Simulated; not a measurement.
# O6Na3Tl3Pb4As4, r2SCAN: a self-consistent calculation at fixed positions

Program: an electronic-structure code (development build), plane waves with its own PAW datasets. The cell is a stack of two films. It was generated, and needn't be a real material.

## Input

Lengths are in Å, energies in eV and positions fractional. Keys for the starting density, mixing and convergence are left out.

```yaml
crystal:
  lattice:
    - [3.992225, 0.026928, -0.108346]
    - [-1.951355, 6.270219, 0.175606]
    - [-0.461482, 0.311193, 16.056167]
  atoms:
    - { symbol: O, position: [0.475566, 0.868418, 0.007981] }
    - { symbol: O, position: [0.906509, 0.730769, 0.145497] }
    - { symbol: O, position: [0.387497, 0.686056, 0.269735] }
    - { symbol: O, position: [0.173892, 0.282155, 0.079065] }
    - { symbol: O, position: [0.68599, 0.163252, 0.224173] }
    - { symbol: O, position: [0.125253, 0.097798, 0.352444] }
    - { symbol: Na, position: [0.810677, 0.563107, 0.050234] }
    - { symbol: Na, position: [0.283414, 0.450761, 0.181554] }
    - { symbol: Na, position: [0.722173, 0.378643, 0.315128] }
    - { symbol: Tl, position: [0.555603, 0.033345, 0.114412] }
    - { symbol: Tl, position: [0.018598, 0.92629, 0.250286] }
    - { symbol: Tl, position: [0.47747, 0.863176, 0.381384] }
    - { symbol: Pb, position: [0.032714, 0.040703, 0.539337] }
    - { symbol: Pb, position: [0.802233, 0.534366, 0.671757] }
    - { symbol: Pb, position: [0.543079, 0.989864, 0.814908] }
    - { symbol: Pb, position: [0.256127, 0.423886, 0.955774] }
    - { symbol: As, position: [0.707934, 0.313353, 0.457238] }
    - { symbol: As, position: [0.407965, 0.780427, 0.607153] }
    - { symbol: As, position: [0.186552, 0.267862, 0.748663] }
    - { symbol: As, position: [0.882571, 0.697038, 0.8979] }
kpoints:
  mp_grid: { grid: [5, 3, 2], shift: [0.5, 0.5, 0.5] }
magnetization:
  spin_polarized: false
scf:
  occupations: { method: gaussian, width: 0.2615 }
  lower_state_search: "off"
hamiltonian:
  pseudopotentials: { kind: paw }
  xc: r2scan
basis:
  ecutwfc: 500
```

## Result

- Free energy: -109382.0090 eV per cell, -5469.1005 eV per atom (its zero depends on the PAW datasets)
- Energy extrapolated to zero smearing: -109381.8831 eV per cell
- Valence electrons: 218
- k-points at the start of the run: 15
- Spin: not polarised

Electrons near each atom are the smooth valence density's integral over a sphere (radii in Å: O 0.95, Na 1.40, Tl 1.40, Pb 1.40, As 1.40). The spheres may overlap, only waves up to 11 Å⁻¹ are summed, and the values aren't ionic charges.

| Atom | Electrons |
|---|---|
| O 1 | 5.50 |
| O 2 | 5.60 |
| O 3 | 5.59 |
| O 4 | 5.63 |
| O 5 | 5.69 |
| O 6 | 5.62 |
| Na 7 | 8.90 |
| Na 8 | 8.68 |
| Na 9 | 8.62 |
| Tl 10 | 11.46 |
| Tl 11 | 11.53 |
| Tl 12 | 11.34 |
| Pb 13 | 11.98 |
| Pb 14 | 12.01 |
| Pb 15 | 11.91 |
| Pb 16 | 12.09 |
| As 17 | 13.84 |
| As 18 | 14.06 |
| As 19 | 13.96 |
| As 20 | 13.92 |

Long-wave Fourier components of the smooth valence density, as its integral over the cell times exp(-iG·r), in electrons:

| h k l | d, Å | Re | Im |
|---|---|---|---|
| 0 0 1 | 16.029 | 5.08 | -12.5 |
| 0 0 2 | 8.014 | -7.65 | -5.04 |
| 0 1 0 | 6.280 | 6.34 | 2.42 |
| 0 1 1 | 5.926 | -20.2 | -2.04 |
| 0 1 -1 | 5.770 | -11.9 | 19.0 |
| 0 0 3 | 5.343 | 2.90 | 3.94 |
| 0 1 2 | 5.040 | -1.58 | 8.57 |
| 0 1 -2 | 4.851 | -11.5 | -0.14 |
| 0 1 3 | 4.151 | -58.2 | 10.8 |
| 0 0 4 | 4.007 | -2.82 | -1.43 |
| 0 1 -3 | 3.993 | 12.4 | 14.2 |
| 1 0 0 | 3.817 | -5.75 | 4.70 |
| 1 -1 0 | 3.783 | -5.75 | 0.46 |
| 1 0 -1 | 3.749 | -2.95 | -9.42 |

This state isn't known to be the ground state.
